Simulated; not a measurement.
# Mo, r2SCAN: a self-consistent calculation at fixed positions

Program: an electronic-structure code (development build), plane waves with its own PAW datasets. The cell matches entry 9011605 of the Crystallography Open Database, at 1.042 times its volume per atom.

## Input

Lengths are in Å, energies in eV and positions fractional. Keys for the starting density, mixing and convergence are left out.

```yaml
crystal:
  lattice:
    - [-1.59265845, 1.59265845, 1.59265845]
    - [1.59265845, -1.59265845, 1.59265845]
    - [1.59265845, 1.59265845, -1.59265845]
  atoms:
    - { symbol: Mo, position: [0.0, 0.0, 0.0] }
kpoints:
  mp_grid: { grid: [8, 8, 8], shift: [0.0, 0.0, 0.0] }
magnetization:
  spin_polarized: false
scf:
  occupations: { method: fermi_dirac }
  lower_state_search: "off"
hamiltonian:
  pseudopotentials: { kind: paw }
  xc: r2scan
basis:
  ecutwfc: 500
```

## Result

- Free energy: -4967.5770 eV per cell, -4967.5770 eV per atom (its zero depends on the PAW datasets)
- Energy extrapolated to zero smearing: -4967.5661 eV per cell
- Valence electrons: 14
- k-points at the start of the run: 29
- Spin: not polarised

Electrons near each atom are the smooth valence density's integral over a sphere (radii in Å: Mo 1.40). The spheres may overlap, only waves up to 11 Å⁻¹ are summed, and the values aren't ionic charges.

| Atom | Electrons |
|---|---|
| Mo 1 | 12.75 |

Long-wave Fourier components of the smooth valence density, as its integral over the cell times exp(-iG·r), in electrons:

| h k l | d, Å | Re | Im |
|---|---|---|---|
| 0 0 1 | 2.252 | 5.26 | 0.00 |
| 0 1 0 | 2.252 | 5.26 | 0.00 |
| 0 1 -1 | 2.252 | 5.26 | 0.00 |
| 1 0 0 | 2.252 | 5.26 | 0.00 |
| 1 0 -1 | 2.252 | 5.26 | 0.00 |
| 1 -1 0 | 2.252 | 5.26 | 0.00 |
| 1 1 -1 | 1.593 | 2.57 | 0.00 |
| 1 -1 1 | 1.593 | 2.57 | 0.00 |
| 1 -1 -1 | 1.593 | 2.57 | 0.00 |
| 0 1 1 | 1.300 | 1.36 | 0.00 |
| 0 1 -2 | 1.300 | 1.36 | 0.00 |
| 0 2 -1 | 1.300 | 1.36 | 0.00 |
| 1 0 1 | 1.300 | 1.36 | 0.00 |
| 1 0 -2 | 1.300 | 1.36 | 0.00 |

This state isn't known to be the ground state.
